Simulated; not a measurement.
# Sn8O16, PBE +U: a self-consistent calculation at fixed positions

Program: an electronic-structure code (development build), plane waves with its own PAW datasets. The cell is a crystal's, with a point defect. It was generated, and needn't be a real material.

## Input

Lengths are in Å, energies in eV and positions fractional. Keys for the starting density, mixing and convergence are left out.

```yaml
crystal:
  lattice:
    - [4.72472305, 4.72472305, 0.0]
    - [-4.72472305, 4.72472305, 0.0]
    - [0.0, 0.0, 6.23663443]
  atoms:
    - { symbol: Sn, position: [0.0, 0.007530013, 0.009604608] }
    - { symbol: Sn, position: [0.0, 0.007530013, 0.490395392] }
    - { symbol: Sn, position: [0.5, 0.5, 0.0] }
    - { symbol: Sn, position: [0.5, 0.5, 0.5] }
    - { symbol: Sn, position: [0.5, 0.0, 0.25] }
    - { symbol: Sn, position: [0.5, 0.0, 0.75] }
    - { symbol: Sn, position: [0.0, 0.5, 0.25] }
    - { symbol: Sn, position: [0.0, 0.488292396, 0.75] }
    - { symbol: O, position: [0.304, 0.0, 0.0] }
    - { symbol: O, position: [0.304, 0.0, 0.5] }
    - { symbol: O, position: [0.804, 0.5, 0.0] }
    - { symbol: O, position: [0.804, 0.5, 0.5] }
    - { symbol: O, position: [0.696, 0.0, 0.0] }
    - { symbol: O, position: [0.696, 0.0, 0.5] }
    - { symbol: O, position: [0.196, 0.5, 0.0] }
    - { symbol: O, position: [0.196, 0.5, 0.5] }
    - { symbol: O, position: [0.5, 0.696, 0.25] }
    - { symbol: O, position: [0.5, 0.696, 0.75] }
    - { symbol: O, position: [0.0, 0.196, 0.25] }
    - { symbol: O, position: [0.0, 0.196, 0.75] }
    - { symbol: O, position: [0.5, 0.304, 0.25] }
    - { symbol: O, position: [0.5, 0.304, 0.75] }
    - { symbol: O, position: [0.0, 0.804, 0.25] }
    - { symbol: O, position: [0.0, 0.804, 0.75], spin: 1.0 }
kpoints:
  mp_grid: { grid: [3, 3, 3], shift: [0.0, 0.0, 0.5] }
magnetization:
  spin_polarized: true
scf:
  occupations: { method: fermi_dirac, width: 0.0115 }
hamiltonian:
  pseudopotentials: { kind: paw }
  xc: pbe
  hubbard:
    projectors: all-electron-ortho-atomic
    sites: [{ species: O, l: p, u_eff: 7.7 }]
basis:
  ecutwfc: 420
total_charge: 1
```

## Result

- Free energy: -57236.9530 eV per cell, -2384.8730 eV per atom (its zero depends on the PAW datasets)
- Energy extrapolated to zero smearing: -57236.9530 eV per cell
- Valence electrons: 207
- k-points at the start of the run: 8
- Spin: collinear

Electrons near each atom are the smooth valence density's integral over a sphere (radii in Å: Sn 1.40, O 0.95). The spheres may overlap, only waves up to 11 Å⁻¹ are summed, and the values aren't ionic charges. The spin moments are the program's own, from other spheres that don't overlap.

| Atom | Electrons | Spin moment, μB |
|---|---|---|
| Sn 1 | 12.75 | 0.00 |
| Sn 2 | 12.75 | 0.00 |
| Sn 3 | 12.72 | 0.00 |
| Sn 4 | 12.72 | 0.00 |
| Sn 5 | 12.71 | 0.00 |
| Sn 6 | 12.72 | 0.00 |
| Sn 7 | 12.71 | 0.00 |
| Sn 8 | 12.75 | 0.00 |
| O 9 | 5.89 | 0.01 |
| O 10 | 5.89 | 0.01 |
| O 11 | 5.89 | 0.00 |
| O 12 | 5.89 | 0.00 |
| O 13 | 5.89 | 0.01 |
| O 14 | 5.89 | 0.01 |
| O 15 | 5.89 | 0.00 |
| O 16 | 5.89 | 0.00 |
| O 17 | 5.89 | 0.00 |
| O 18 | 5.90 | 0.00 |
| O 19 | 5.96 | 0.00 |
| O 20 | 5.91 | 0.00 |
| O 21 | 5.89 | 0.00 |
| O 22 | 5.89 | 0.00 |
| O 23 | 5.90 | 0.00 |
| O 24 | 5.56 | 0.84 |

Long-wave Fourier components of the smooth valence density, as its integral over the cell times exp(-iG·r), in electrons:

| h k l | d, Å | Re | Im |
|---|---|---|---|
| 0 1 0 | 6.682 | -0.13 | -2.22 |
| 1 0 0 | 6.682 | -0.33 | 0.00 |
| 0 0 1 | 6.237 | 0.00 | -1.69 |
| 1 1 0 | 4.725 | -0.10 | -2.02 |
| 1 -1 0 | 4.725 | -0.10 | 2.02 |
| 0 1 1 | 4.559 | 1.06 | -1.33 |
| 0 1 -1 | 4.559 | -1.06 | 1.33 |
| 1 0 1 | 4.559 | 0.00 | -1.56 |
| 1 0 -1 | 4.559 | 0.00 | 1.56 |
| 1 1 1 | 3.766 | 0.93 | -1.21 |
| 1 1 -1 | 3.766 | -0.93 | 1.21 |
| 1 -1 1 | 3.766 | -0.93 | -1.21 |
| 1 -1 -1 | 3.766 | 0.93 | 1.21 |
| 0 2 0 | 3.341 | 77.7 | -0.61 |

This state isn't known to be the ground state.
